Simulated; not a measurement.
# K4Sb4Se8, r2SCAN: a self-consistent calculation at fixed positions

Program: an electronic-structure code (development build), plane waves with its own PAW datasets. The cell matches entry 7221206 of the Crystallography Open Database, at 0.982 times its volume per atom.

## Input

Lengths are in Å, energies in eV and positions fractional. Keys for the starting density, mixing and convergence are left out.

```yaml
crystal:
  lattice:
    - [12.40643852, 0.0, 0.0]
    - [-1.05075507, 6.31973899, 0.0]
    - [-1.03059622, -1.65109707, 6.10889613]
  atoms:
    - { symbol: K, position: [0.4132, 0.0841, 0.2736] }
    - { symbol: K, position: [0.5868, 0.9159, 0.7264] }
    - { symbol: Sb, position: [0.6512, 0.5792, 0.1955] }
    - { symbol: Sb, position: [0.3488, 0.4208, 0.8045] }
    - { symbol: K, position: [0.1536, 0.5637, 0.3241] }
    - { symbol: K, position: [0.8464, 0.4363, 0.6759] }
    - { symbol: Sb, position: [0.914, 0.0088, 0.2241] }
    - { symbol: Sb, position: [0.086, 0.9912, 0.7759] }
    - { symbol: Se, position: [0.8792, 0.6036, 0.2157] }
    - { symbol: Se, position: [0.1208, 0.3964, 0.7843] }
    - { symbol: Se, position: [0.1354, 0.0242, 0.1827] }
    - { symbol: Se, position: [0.8646, 0.9758, 0.8173] }
    - { symbol: Se, position: [0.6762, 0.9909, 0.2526] }
    - { symbol: Se, position: [0.3238, 0.0091, 0.7474] }
    - { symbol: Se, position: [0.4057, 0.5631, 0.2142] }
    - { symbol: Se, position: [0.5943, 0.4369, 0.7858] }
kpoints:
  mp_grid: { grid: [2, 3, 3], shift: [0.0, 0.5, 0.0] }
magnetization:
  spin_polarized: false
scf:
  occupations: { method: fermi_dirac, width: 0.0235 }
  lower_state_search: "off"
hamiltonian:
  pseudopotentials: { kind: paw }
  xc: r2scan
basis:
  ecutwfc: 500
```

## Result

- Free energy: -76004.3963 eV per cell, -4750.2748 eV per atom (its zero depends on the PAW datasets)
- Energy extrapolated to zero smearing: -76004.3963 eV per cell
- Valence electrons: 224
- k-points at the start of the run: 10
- Spin: not polarised

Electrons near each atom are the smooth valence density's integral over a sphere (radii in Å: K 1.40, Sb 1.40, Se 1.40). The spheres may overlap, only waves up to 11 Å⁻¹ are summed, and the values aren't ionic charges.

| Atom | Electrons |
|---|---|
| K 1 | 7.84 |
| K 2 | 7.84 |
| Sb 3 | 13.02 |
| Sb 4 | 13.02 |
| K 5 | 7.82 |
| K 6 | 7.82 |
| Sb 7 | 13.01 |
| Sb 8 | 13.01 |
| Se 9 | 15.06 |
| Se 10 | 15.06 |
| Se 11 | 15.07 |
| Se 12 | 15.07 |
| Se 13 | 15.05 |
| Se 14 | 15.05 |
| Se 15 | 15.08 |
| Se 16 | 15.08 |

Long-wave Fourier components of the smooth valence density, as the integral over the cell of the density times exp(-iG·r), in electrons:

| h k l | d, Å | Re | Im |
|---|---|---|---|
| 1 0 0 | 11.975 | 6.38 | 0.00 |
| 0 0 1 | 6.109 | 27.8 | 0.00 |
| 0 1 0 | 6.101 | 9.93 | 0.00 |
| 2 0 0 | 5.988 | -3.34 | 0.00 |
| 1 -1 0 | 5.963 | 46.0 | 0.00 |
| 1 0 -1 | 5.962 | -19.6 | 0.00 |
| 1 0 1 | 5.037 | 25.8 | 0.00 |
| 1 1 0 | 5.028 | 7.97 | 0.00 |
| 0 1 -1 | 5.021 | -30.7 | 0.00 |
| 2 -1 0 | 4.804 | 3.32 | 0.00 |
| 2 0 -1 | 4.799 | -2.91 | 0.00 |
| 1 -1 1 | 4.635 | 30.0 | 0.00 |
| 1 1 -1 | 4.627 | 8.20 | 0.00 |
| 3 0 0 | 3.992 | 0.89 | 0.00 |

This state isn't known to be the ground state.
